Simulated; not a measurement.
# Li2V2Ni2O8, PBE +U: a self-consistent calculation at fixed positions

Program: an electronic-structure code (development build), plane waves with its own PAW datasets. The cell is a known structure type with other elements put in, at an estimated volume. It was generated, and needn't be a real material.

## Input

Lengths are in Å, energies in eV and positions fractional. Keys for the starting density, mixing and convergence are left out.

```yaml
crystal:
  lattice:
    - [2.89028113, 4.38345979, 0.0]
    - [2.89028113, -4.38345979, 0.0]
    - [0.0, 0.0, -6.38118325]
  atoms:
    - { symbol: Li, position: [0.6637, 0.3363, 0.75], spin: 0.0 }
    - { symbol: Li, position: [0.3363, 0.6637, 0.25], spin: 0.0 }
    - { symbol: V, position: [0.0, 0.0, 0.0], spin: 2.0 }
    - { symbol: V, position: [0.0, 0.0, 0.5], spin: 2.0 }
    - { symbol: Ni, position: [0.35663, 0.64337, 0.75], spin: 2.0 }
    - { symbol: Ni, position: [0.64337, 0.35663, 0.25], spin: 2.0 }
    - { symbol: O, position: [0.72025, 0.76075, 0.75], spin: 0.0 }
    - { symbol: O, position: [0.27975, 0.23925, 0.25], spin: 0.0 }
    - { symbol: O, position: [0.76075, 0.72025, 0.25], spin: 0.0 }
    - { symbol: O, position: [0.23925, 0.27975, 0.75], spin: 0.0 }
    - { symbol: O, position: [0.246, 0.754, 0.96772], spin: 0.0 }
    - { symbol: O, position: [0.754, 0.246, 0.46772], spin: 0.0 }
    - { symbol: O, position: [0.754, 0.246, 0.03228], spin: 0.0 }
    - { symbol: O, position: [0.246, 0.754, 0.53228], spin: 0.0 }
kpoints:
  mp_grid: { grid: [4, 4, 3], shift: [0.5, 0.5, 0.5] }
magnetization:
  spin_polarized: true
scf:
  occupations: { method: fermi_dirac }
hamiltonian:
  pseudopotentials: { kind: paw }
  xc: pbe
  hubbard:
    projectors: all-electron-ortho-atomic
    sites:
      - { species: Ni, l: d, u: 6.29, j: 0.79 }
      - { species: V, l: d, u: 1.84, j: 0.99 }
basis:
  ecutwfc: 420
```

## Result

- Free energy: -22444.9974 eV per cell, -1603.2141 eV per atom (its zero depends on the PAW datasets)
- Energy extrapolated to zero smearing: -22444.9616 eV per cell
- Valence electrons: 116
- k-points at the start of the run: 24 (the crystal's symmetry wasn't imposed)
- Spin: collinear
- Total spin moment of the cell: about 4.0 μB

Electrons near each atom are the smooth valence density's integral over a sphere (radii in Å: Li 1.40, V 1.40, Ni 1.38, O 0.95). The spheres may overlap, only waves up to 11 Å⁻¹ are summed, and the values aren't ionic charges. The spin moments are the program's own, from other spheres that don't overlap.

| Atom | Electrons | Spin moment, μB |
|---|---|---|
| Li 1 | 3.25 | 0.00 |
| Li 2 | 3.25 | 0.00 |
| V 3 | 11.79 | -1.10 |
| V 4 | 11.79 | -1.10 |
| Ni 5 | 19.63 | 1.79 |
| Ni 6 | 19.63 | 1.79 |
| O 7 | 5.67 | 0.15 |
| O 8 | 5.67 | 0.15 |
| O 9 | 5.67 | 0.15 |
| O 10 | 5.67 | 0.15 |
| O 11 | 5.66 | 0.37 |
| O 12 | 5.66 | 0.37 |
| O 13 | 5.66 | 0.37 |
| O 14 | 5.66 | 0.37 |

Long-wave Fourier components of the smooth valence density, as its integral over the cell times exp(-iG·r), in electrons:

| h k l | d, Å | Re | Im |
|---|---|---|---|
| 0 1 0 | 4.826 | -1.73 | 0.00 |
| 1 0 0 | 4.826 | -1.73 | 0.00 |
| 1 -1 0 | 4.383 | 10.2 | 0.00 |
| 0 1 1 | 3.849 | -23.7 | 0.00 |
| 0 1 -1 | 3.849 | 23.7 | 0.00 |
| 1 0 1 | 3.849 | 23.7 | 0.00 |
| 1 0 -1 | 3.849 | -23.7 | 0.00 |
| 1 -1 1 | 3.613 | -29.1 | 0.00 |
| 1 -1 -1 | 3.613 | 29.1 | 0.00 |
| 0 0 2 | 3.191 | -15.8 | 0.00 |
| 1 1 0 | 2.890 | 45.8 | 0.00 |
| 0 1 2 | 2.662 | 33.7 | 0.00 |
| 0 1 -2 | 2.662 | 33.7 | 0.00 |
| 1 0 2 | 2.662 | 33.7 | 0.00 |

This state isn't known to be the ground state.
